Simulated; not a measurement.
# Mg2Ru2Sm2, PBE: a self-consistent calculation at fixed positions

Program: an electronic-structure code (development build), plane waves with its own PAW datasets. The cell is a known structure type with other elements put in, then strained and with its atoms displaced. It was generated, and needn't be a real material.

## Input

Lengths are in Å, energies in eV and positions fractional. Keys for the starting density, mixing and convergence are left out.

```yaml
crystal:
  lattice:
    - [4.235451, -0.001114, -0.00435]
    - [-0.001114, 4.174594, -0.05522]
    - [-0.006953, -0.088263, 6.766327]
  atoms:
    - { symbol: Mg, position: [0.211142, 0.249876, 0.170958] }
    - { symbol: Mg, position: [0.778887, 0.754018, 0.849842] }
    - { symbol: Ru, position: [0.727091, 0.249831, 0.998114] }
    - { symbol: Ru, position: [0.22426, 0.784864, 0.023521] }
    - { symbol: Sm, position: [0.261108, 0.250916, 0.661308] }
    - { symbol: Sm, position: [0.754776, 0.771948, 0.328916] }
kpoints:
  mp_grid: { grid: [4, 4, 3], shift: [0.0, 0.0, 0.5] }
magnetization:
  spin_polarized: false
scf:
  occupations: { method: fermi_dirac }
  lower_state_search: "off"
hamiltonian:
  pseudopotentials: { kind: paw }
  xc: pbe
basis:
  ecutwfc: 420
```

## Result

- Free energy: -32082.2377 eV per cell, -5347.0396 eV per atom (its zero depends on the PAW datasets)
- Energy extrapolated to zero smearing: -32081.4453 eV per cell
- Valence electrons: 84
- k-points at the start of the run: 26
- Spin: not polarised

Electrons near each atom are the smooth valence density's integral over a sphere (radii in Å: Mg 1.40, Ru 1.40, Sm 1.40). The spheres may overlap, only waves up to 11 Å⁻¹ are summed, and the values aren't ionic charges.

| Atom | Electrons |
|---|---|
| Mg 1 | 10.05 |
| Mg 2 | 10.00 |
| Ru 3 | 15.41 |
| Ru 4 | 15.48 |
| Sm 5 | 13.73 |
| Sm 6 | 13.81 |

Long-wave Fourier components of the smooth valence density, as its integral over the cell times exp(-iG·r), in electrons:

| h k l | d, Å | Re | Im |
|---|---|---|---|
| 0 0 1 | 6.765 | 24.7 | -3.04 |
| 1 0 0 | 4.235 | 3.28 | 0.18 |
| 0 1 0 | 4.173 | 4.39 | -0.39 |
| 0 1 -1 | 3.594 | -4.29 | 2.55 |
| 1 0 -1 | 3.593 | -0.88 | 3.23 |
| 1 0 1 | 3.587 | 5.14 | -0.11 |
| 0 1 1 | 3.511 | 7.91 | -0.43 |
| 0 0 2 | 3.382 | 4.93 | -2.62 |
| 1 -1 0 | 2.974 | 12.5 | -4.01 |
| 1 1 0 | 2.972 | -11.7 | 2.66 |
| 1 1 -1 | 2.741 | 20.3 | 0.54 |
| 1 -1 1 | 2.740 | -14.6 | -4.00 |
| 1 -1 -1 | 2.705 | -20.3 | -4.99 |
| 1 1 1 | 2.701 | 15.9 | -0.73 |

This state isn't known to be the ground state.
